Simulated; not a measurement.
# Sb8Zn8, BLYP: a self-consistent calculation at fixed positions

Program: an electronic-structure code (development build), plane waves with its own PAW datasets. The cell is a known structure type with other elements put in, at an estimated volume. It was generated, and needn't be a real material.

## Input

Lengths are in Å, energies in eV and positions fractional. Keys for the starting density, mixing and convergence are left out.

```yaml
crystal:
  lattice:
    - [6.075792, 0.0, 0.0]
    - [0.0, 7.811043, 0.0]
    - [0.0, 0.0, 8.114258]
  atoms:
    - { symbol: Sb, position: [0.13827, 0.07273, 0.10086] }
    - { symbol: Sb, position: [0.36173, 0.92727, 0.60086] }
    - { symbol: Sb, position: [0.63827, 0.42727, 0.89914] }
    - { symbol: Sb, position: [0.86173, 0.57273, 0.39914] }
    - { symbol: Sb, position: [0.86173, 0.92727, 0.89914] }
    - { symbol: Sb, position: [0.63827, 0.07273, 0.39914] }
    - { symbol: Sb, position: [0.36173, 0.57273, 0.10086] }
    - { symbol: Sb, position: [0.13827, 0.42727, 0.60086] }
    - { symbol: Zn, position: [0.54016, 0.61934, 0.63509] }
    - { symbol: Zn, position: [0.95984, 0.38066, 0.13509] }
    - { symbol: Zn, position: [0.04016, 0.88066, 0.36491] }
    - { symbol: Zn, position: [0.45984, 0.11934, 0.86491] }
    - { symbol: Zn, position: [0.45984, 0.38066, 0.36491] }
    - { symbol: Zn, position: [0.04016, 0.61934, 0.86491] }
    - { symbol: Zn, position: [0.95984, 0.11934, 0.63509] }
    - { symbol: Zn, position: [0.54016, 0.88066, 0.13509] }
kpoints:
  mp_grid: { grid: [3, 3, 3], shift: [0.0, 0.5, 0.0] }
magnetization:
  spin_polarized: false
scf:
  occupations: { method: fermi_dirac }
  lower_state_search: "off"
hamiltonian:
  pseudopotentials: { kind: paw }
  xc: blyp
basis:
  ecutwfc: 420
```

## Result

- Free energy: -78637.0996 eV per cell, -4914.8187 eV per atom (its zero depends on the PAW datasets)
- Energy extrapolated to zero smearing: -78637.0891 eV per cell
- Valence electrons: 216
- k-points at the start of the run: 8
- Spin: not polarised

Electrons near each atom are the smooth valence density's integral over a sphere (radii in Å: Sb 1.40, Zn 1.40). The spheres may overlap, only waves up to 11 Å⁻¹ are summed, and the values aren't ionic charges.

| Atom | Electrons |
|---|---|
| Sb 1 | 13.30 |
| Sb 2 | 13.30 |
| Sb 3 | 13.30 |
| Sb 4 | 13.30 |
| Sb 5 | 13.30 |
| Sb 6 | 13.30 |
| Sb 7 | 13.30 |
| Sb 8 | 13.30 |
| Zn 9 | 11.21 |
| Zn 10 | 11.21 |
| Zn 11 | 11.21 |
| Zn 12 | 11.21 |
| Zn 13 | 11.21 |
| Zn 14 | 11.21 |
| Zn 15 | 11.21 |
| Zn 16 | 11.21 |

Long-wave Fourier components of the smooth valence density, as its integral over the cell times exp(-iG·r), in electrons:

| h k l | d, Å | Re | Im |
|---|---|---|---|
| 1 1 1 | 4.129 | 4.78 | 0.00 |
| 1 1 -1 | 4.129 | 4.78 | 0.00 |
| 1 -1 1 | 4.129 | 4.78 | 0.00 |
| 1 -1 -1 | 4.129 | 4.78 | 0.00 |
| 0 0 2 | 4.057 | 16.4 | 0.00 |
| 0 2 0 | 3.905 | 57.9 | 0.00 |
| 0 2 1 | 3.519 | 17.0 | 0.00 |
| 0 2 -1 | 3.519 | -17.0 | 0.00 |
| 1 0 2 | 3.374 | -39.2 | 0.00 |
| 1 0 -2 | 3.374 | 39.2 | 0.00 |
| 1 1 2 | 3.097 | -64.9 | 0.00 |
| 1 1 -2 | 3.097 | 64.9 | 0.00 |
| 1 -1 2 | 3.097 | 64.9 | 0.00 |
| 1 -1 -2 | 3.097 | -64.9 | 0.00 |

This state isn't known to be the ground state.
